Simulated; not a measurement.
# YbIrGa5, PBE with spin-orbit coupling: a self-consistent calculation at fixed positions

Program: an electronic-structure code (development build), plane waves with its own PAW datasets. The cell is a known structure type with other elements put in, then strained and with its atoms displaced. It was generated, and needn't be a real material.

## Input

Lengths are in Å, energies in eV and positions fractional. Keys for the starting density, mixing and convergence are left out.

```yaml
crystal:
  lattice:
    - [4.311409, -0.055157, 0.014352]
    - [-0.055157, 4.371721, -0.18195]
    - [0.023043, -0.292119, 6.306556]
  atoms:
    - { symbol: Yb, position: [0.96729, 0.021182, 0.01324] }
    - { symbol: Ir, position: [0.987526, 0.045894, 0.499815] }
    - { symbol: Ga, position: [0.480445, 0.488305, 0.971552] }
    - { symbol: Ga, position: [0.506646, 0.029204, 0.314529] }
    - { symbol: Ga, position: [0.019076, 0.546571, 0.30542] }
    - { symbol: Ga, position: [0.443227, 0.002735, 0.731209] }
    - { symbol: Ga, position: [0.978826, 0.459113, 0.685056] }
kpoints:
  mp_grid: { grid: [4, 4, 3], shift: [0.5, 0.0, 0.5] }
magnetization:
  noncollinear: true
  spin_orbit: true
scf:
  occupations: { method: gaussian, width: 0.0107 }
hamiltonian:
  pseudopotentials: { kind: paw_fr }
  xc: pbe
basis:
  ecutwfc: 420
```

## Result

- Free energy: -44694.5815 eV per cell, -6384.9402 eV per atom (its zero depends on the PAW datasets)
- Energy extrapolated to zero smearing: -44694.5812 eV per cell
- Valence electrons: 106
- k-points at the start of the run: 24
- Spin: spinor wavefunctions, with every site's spin moment under 0.01 μB

Electrons near each atom are the smooth valence density's integral over a sphere (radii in Å: Yb 1.40, Ir 1.40, Ga 1.40). The spheres may overlap, only waves up to 11 Å⁻¹ are summed, and the values aren't ionic charges.

| Atom | Electrons |
|---|---|
| Yb 1 | 22.24 |
| Ir 2 | 16.59 |
| Ga 3 | 12.11 |
| Ga 4 | 12.36 |
| Ga 5 | 12.32 |
| Ga 6 | 12.33 |
| Ga 7 | 12.78 |

Long-wave Fourier components of the smooth valence density, as its integral over the cell times exp(-iG·r), in electrons:

| h k l | d, Å | Re | Im |
|---|---|---|---|
| 0 0 1 | 6.289 | 3.51 | 0.88 |
| 0 1 0 | 4.358 | 22.0 | -8.92 |
| 1 0 0 | 4.310 | 22.1 | 0.58 |
| 0 1 -1 | 3.739 | -4.68 | 3.33 |
| 1 0 1 | 3.564 | -3.92 | -1.92 |
| 1 0 -1 | 3.547 | -7.96 | 5.27 |
| 0 1 1 | 3.443 | 2.41 | -1.26 |
| 0 0 2 | 3.144 | 6.83 | 4.22 |
| 1 -1 0 | 3.103 | -1.42 | 4.60 |
| 1 1 0 | 3.027 | 0.89 | 0.03 |
| 1 -1 1 | 2.859 | 25.6 | 3.55 |
| 1 1 -1 | 2.790 | 14.3 | 4.50 |
| 1 -1 -1 | 2.713 | 25.0 | 2.86 |
| 1 1 1 | 2.668 | 35.2 | 4.28 |

This state isn't known to be the ground state.
